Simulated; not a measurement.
# Fe2LuF2, PBE +U: a self-consistent calculation at fixed positions

Program: an electronic-structure code (development build), plane waves with its own PAW datasets. The cell is a known structure type with other elements put in, then strained and with its atoms displaced. It was generated, and needn't be a real material.

## Input

Lengths are in Å, energies in eV and positions fractional. Keys for the starting density, mixing and convergence are left out.

```yaml
crystal:
  lattice:
    - [-0.010004, 3.653894, 0.016966]
    - [3.569932, -0.010004, -0.019171]
    - [1.805409, 1.799428, -4.924334]
  atoms:
    - { symbol: Fe, position: [0.765488, 0.232996, 0.467663] }
    - { symbol: Fe, position: [0.232163, 0.764151, 0.472098] }
    - { symbol: Lu, position: [0.91663, 0.001553, 0.999001] }
    - { symbol: F, position: [0.398447, 0.387429, 0.227896] }
    - { symbol: F, position: [0.649207, 0.592469, 0.778273] }
kpoints:
  mp_grid: { grid: [5, 5, 4], shift: [0.5, 0.0, 0.5] }
magnetization:
  spin_polarized: true
  magnetic_field: 57.98
scf:
  occupations: { method: fermi_dirac }
hamiltonian:
  pseudopotentials: { kind: paw }
  xc: pbe
  hubbard:
    projectors: all-electron-ortho-atomic
    sites: [{ species: Fe, l: d, u_eff: 5.98 }]
basis:
  ecutwfc: 420
```

## Result

- Free energy: -25302.7293 eV per cell, -5060.5459 eV per atom (its zero depends on the PAW datasets)
- Energy extrapolated to zero smearing: -25302.6934 eV per cell
- Valence electrons: 71
- k-points at the start of the run: 50
- Spin: collinear
- Total spin moment of the cell: about 5.8 μB

Electrons near each atom are the smooth valence density's integral over a sphere (radii in Å: Fe 1.40, Lu 1.40, F 0.96). The spheres may overlap, only waves up to 11 Å⁻¹ are summed, and the values aren't ionic charges. The spin moments are the program's own, from other spheres that don't overlap.

| Atom | Electrons | Spin moment, μB |
|---|---|---|
| Fe 1 | 15.68 | 2.64 |
| Fe 2 | 15.71 | 2.64 |
| Lu 3 | 22.86 | -0.04 |
| F 4 | 6.76 | 0.02 |
| F 5 | 6.71 | 0.02 |

Long-wave Fourier components of the smooth valence density, as its integral over the cell times exp(-iG·r), in electrons:

| h k l | d, Å | Re | Im |
|---|---|---|---|
| 0 0 1 | 4.923 | -4.32 | -5.16 |
| 1 0 0 | 3.436 | 10.5 | 10.5 |
| 1 0 1 | 3.415 | 4.53 | 10.4 |
| 0 1 1 | 3.367 | 7.43 | -1.01 |
| 0 1 0 | 3.345 | 11.6 | -0.70 |
| 1 -1 0 | 2.560 | 2.61 | 5.89 |
| 1 1 1 | 2.546 | 2.98 | 2.43 |
| 0 0 2 | 2.461 | 24.6 | 8.04 |
| 1 0 -1 | 2.453 | 16.1 | 7.21 |
| 1 0 2 | 2.430 | 18.2 | 7.43 |
| 0 1 2 | 2.429 | 22.5 | 1.13 |
| 0 1 -1 | 2.404 | 17.4 | 0.45 |
| 1 -1 -1 | 2.285 | 30.8 | 3.57 |
| 1 1 2 | 2.263 | 31.3 | 14.2 |

This state isn't known to be the ground state.
